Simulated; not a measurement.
# Pr2Pd2K2O6, RPBE: a self-consistent calculation at fixed positions

Program: an electronic-structure code (development build), plane waves with its own PAW datasets. The cell is strained, with displaced atoms. It was generated, and needn't be a real material.

## Input

Lengths are in Å, energies in eV and positions fractional. Keys for the starting density, mixing and convergence are left out.

```yaml
crystal:
  lattice:
    - [-0.001131, 4.031558, 0.001712]
    - [6.757663, -2.017675, 0.000766]
    - [1.966415, -0.003637, -7.254164]
  atoms:
    - { symbol: Pr, position: [0.617223, 0.278577, 0.94099] }
    - { symbol: Pr, position: [0.366637, 0.718228, 0.098473] }
    - { symbol: Pd, position: [0.055773, 0.067484, 0.217517] }
    - { symbol: Pd, position: [0.024287, 0.020936, 0.771548] }
    - { symbol: K, position: [0.334461, 0.727984, 0.574948] }
    - { symbol: K, position: [0.65027, 0.261132, 0.439087] }
    - { symbol: O, position: [0.829408, 0.663691, 0.847751] }
    - { symbol: O, position: [0.188955, 0.304874, 0.156057] }
    - { symbol: O, position: [0.537584, 0.003101, 0.796831] }
    - { symbol: O, position: [0.501419, 0.004928, 0.213095] }
    - { symbol: O, position: [0.159809, 0.30201, 0.71411] }
    - { symbol: O, position: [0.864104, 0.697908, 0.296554] }
kpoints:
  mp_grid: { grid: [5, 3, 3], shift: [0.5, 0.5, 0.0] }
magnetization:
  spin_polarized: false
scf:
  occupations: { method: fermi_dirac }
  lower_state_search: "off"
hamiltonian:
  pseudopotentials: { kind: paw }
  xc: rpbe
basis:
  ecutwfc: 420
```

## Result

- Free energy: -34351.2215 eV per cell, -2862.6018 eV per atom (its zero depends on the PAW datasets)
- Energy extrapolated to zero smearing: -34350.7673 eV per cell
- Valence electrons: 116
- k-points at the start of the run: 23
- Spin: not polarised

Electrons near each atom are the smooth valence density's integral over a sphere (radii in Å: Pr 1.40, Pd 1.40, K 1.40, O 0.95). The spheres may overlap, only waves up to 11 Å⁻¹ are summed, and the values aren't ionic charges.

| Atom | Electrons |
|---|---|
| Pr 1 | 10.47 |
| Pr 2 | 10.34 |
| Pd 3 | 18.76 |
| Pd 4 | 17.81 |
| K 5 | 7.87 |
| K 6 | 7.90 |
| O 7 | 5.52 |
| O 8 | 6.11 |
| O 9 | 5.70 |
| O 10 | 5.72 |
| O 11 | 5.68 |
| O 12 | 5.56 |

Long-wave Fourier components of the smooth valence density, as its integral over the cell times exp(-iG·r), in electrons:

| h k l | d, Å | Re | Im |
|---|---|---|---|
| 0 0 1 | 7.255 | 16.8 | -1.50 |
| 0 1 0 | 6.522 | 28.1 | -9.49 |
| 0 1 1 | 5.638 | 5.02 | -2.33 |
| 0 1 -1 | 4.321 | 3.92 | -3.30 |
| 1 -1 0 | 3.852 | 11.4 | -0.40 |
| 1 0 0 | 3.851 | 9.43 | -6.96 |
| 0 0 2 | 3.627 | -30.2 | -2.98 |
| 0 1 2 | 3.594 | -24.5 | 2.73 |
| 1 -1 -1 | 3.518 | 4.70 | -1.21 |
| 1 0 1 | 3.515 | -3.88 | 0.86 |
| 0 2 1 | 3.316 | -3.13 | 3.48 |
| 1 0 -1 | 3.299 | 3.43 | -2.25 |
| 1 -1 1 | 3.297 | 5.76 | 0.09 |
| 0 2 0 | 3.261 | -6.26 | -15.2 |

This state isn't known to be the ground state.
